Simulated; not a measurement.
# PrN6P3H3, revPBE: a self-consistent calculation at fixed positions

Program: an electronic-structure code (development build), plane waves with its own PAW datasets. The cell is a known structure type with other elements put in, then strained and with its atoms displaced. It was generated, and needn't be a real material.

## Input

Lengths are in Å, energies in eV and positions fractional. Keys for the starting density, mixing and convergence are left out.

```yaml
crystal:
  lattice:
    - [5.748425, 3.254513, 1.523882]
    - [-5.828646, 3.408607, 1.489696]
    - [0.093339, -6.610529, 1.38812]
  atoms:
    - { symbol: Pr, position: [0.474673, 0.470903, 0.47834] }
    - { symbol: "N", position: [0.34359, 0.355026, 0.759163] }
    - { symbol: "N", position: [0.756035, 0.365916, 0.349984] }
    - { symbol: "N", position: [0.372474, 0.778809, 0.370496] }
    - { symbol: "N", position: [0.089606, 0.08851, 0.825624] }
    - { symbol: "N", position: [0.794818, 0.04075, 0.047676] }
    - { symbol: "N", position: [0.07603, 0.836918, 0.085939] }
    - { symbol: P, position: [0.082385, 0.091221, 0.629007] }
    - { symbol: P, position: [0.643449, 0.095699, 0.086977] }
    - { symbol: P, position: [0.07536, 0.635438, 0.085807] }
    - { symbol: H, position: [0.879882, 0.880919, 0.352456] }
    - { symbol: H, position: [0.347929, 0.866548, 0.869759] }
    - { symbol: H, position: [0.858953, 0.324115, 0.855409] }
kpoints:
  mp_grid: { grid: [5, 5, 5], shift: [0.5, 0.5, 0.5] }
magnetization:
  spin_polarized: false
scf:
  occupations: { method: cold, width: 0.2484 }
  lower_state_search: "off"
hamiltonian:
  pseudopotentials: { kind: paw }
  xc: revpbe
basis:
  ecutwfc: 420
```

## Result

- Free energy: -11556.5191 eV per cell, -888.9630 eV per atom (its zero depends on the PAW datasets)
- Energy extrapolated to zero smearing: -11556.5148 eV per cell
- Valence electrons: 61
- k-points at the start of the run: 63
- Spin: not polarised

Electrons near each atom are the smooth valence density's integral over a sphere (radii in Å: Pr 1.40, N 1.02, P 1.39, H 0.66). The spheres may overlap, only waves up to 11 Å⁻¹ are summed, and the values aren't ionic charges.

| Atom | Electrons |
|---|---|
| Pr 1 | 10.07 |
| N 2 | 5.32 |
| N 3 | 5.22 |
| N 4 | 5.06 |
| N 5 | 5.33 |
| N 6 | 5.37 |
| N 7 | 5.22 |
| P 8 | 9.05 |
| P 9 | 8.70 |
| P 10 | 7.91 |
| H 11 | 1.05 |
| H 12 | 0.94 |
| H 13 | 0.86 |

Long-wave Fourier components of the smooth valence density, as its integral over the cell times exp(-iG·r), in electrons:

| h k l | d, Å | Re | Im |
|---|---|---|---|
| 0 1 -1 | 5.817 | 6.90 | 0.38 |
| 1 -1 0 | 5.787 | 8.11 | -0.25 |
| 1 0 -1 | 5.684 | 6.50 | 0.70 |
| 1 0 0 | 4.047 | -0.58 | -3.58 |
| 0 1 0 | 4.045 | 1.17 | -3.92 |
| 0 0 1 | 3.989 | 0.23 | -3.12 |
| 1 -2 1 | 3.373 | -5.11 | -0.07 |
| 1 1 -1 | 3.334 | -6.94 | 13.6 |
| 1 1 -2 | 3.312 | -5.79 | 3.14 |
| 1 -1 1 | 3.310 | -7.77 | 12.9 |
| 2 -1 -1 | 3.296 | -5.86 | -2.24 |
| 1 -1 -1 | 3.259 | -4.12 | -11.9 |
| 0 2 -2 | 2.909 | 14.2 | 0.25 |
| 0 2 -1 | 2.906 | -4.18 | -8.38 |

This state isn't known to be the ground state.
